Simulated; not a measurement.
# NaRu2Se4, HSE06: a self-consistent calculation at fixed positions

Program: an electronic-structure code (development build), plane waves with its own PAW datasets. The cell is a known structure type with other elements put in, at an estimated volume. It was generated, and needn't be a real material.

## Input

Lengths are in Å, energies in eV and positions fractional. Keys for the starting density, mixing and convergence are left out.

```yaml
crystal:
  lattice:
    - [0.0, 3.698953, 0.0]
    - [6.367923, 0.0, 0.0]
    - [-2.969147, 1.849476, -5.491877]
  atoms:
    - { symbol: Na, position: [0.0, 0.0, 0.0] }
    - { symbol: Ru, position: [0.266, 0.712, 0.468] }
    - { symbol: Ru, position: [0.734, 0.288, 0.532] }
    - { symbol: Se, position: [0.366, 0.981, 0.268] }
    - { symbol: Se, position: [0.634, 0.019, 0.732] }
    - { symbol: Se, position: [0.882, 0.455, 0.236] }
    - { symbol: Se, position: [0.118, 0.545, 0.764] }
kpoints:
  mp_grid: { grid: [4, 2, 2], shift: [0, 0, 0] }
magnetization:
  spin_polarized: false
scf:
  occupations: { method: cold, width: 0.2158 }
hamiltonian:
  pseudopotentials: { kind: paw }
  xc: hse06
basis:
  ecutwfc: 420
```

## Result

The hybrid ran on the mesh above. Its free energy and density were then corrected to a 5×3×4 mesh, by adding the change that a PBE run showed between the two meshes.

- Free energy: -35130.9101 eV per cell, -5018.7014 eV per atom (its zero depends on the PAW datasets)
- Valence electrons: 105
- k-points at the start of the run: 12
- Spin: not polarised

Electrons near each atom are the smooth valence density's integral over a sphere (radii in Å: Na 1.40, Ru 1.40, Se 1.40). The spheres may overlap, only waves up to 11 Å⁻¹ are summed, and the values aren't ionic charges.

| Atom | Electrons |
|---|---|
| Na 1 | 8.94 |
| Ru 2 | 15.22 |
| Ru 3 | 15.22 |
| Se 4 | 15.09 |
| Se 5 | 15.09 |
| Se 6 | 15.17 |
| Se 7 | 15.17 |

Long-wave Fourier components of the smooth valence density, as its integral over the cell times exp(-iG·r), in electrons:

| h k l | d, Å | Re | Im |
|---|---|---|---|
| 0 1 0 | 5.602 | 2.55 | 0.00 |
| 0 0 1 | 5.492 | -19.3 | 0.00 |
| 0 1 -1 | 5.415 | 7.92 | 0.00 |
| 1 0 0 | 3.506 | 6.52 | 0.00 |
| 1 0 1 | 3.506 | 6.52 | 0.00 |
| 0 1 1 | 3.228 | 7.53 | 0.00 |
| 1 1 0 | 3.198 | 2.37 | 0.00 |
| 1 -1 1 | 3.198 | 2.36 | 0.00 |
| 0 2 -1 | 3.182 | 8.26 | 0.00 |
| 0 1 -2 | 3.121 | 11.1 | 0.00 |
| 0 2 0 | 2.801 | 28.1 | 0.00 |
| 1 1 1 | 2.787 | -44.3 | 0.00 |
| 1 -1 0 | 2.787 | -44.3 | 0.00 |
| 0 0 2 | 2.746 | -17.4 | 0.00 |

This state isn't known to be the ground state.
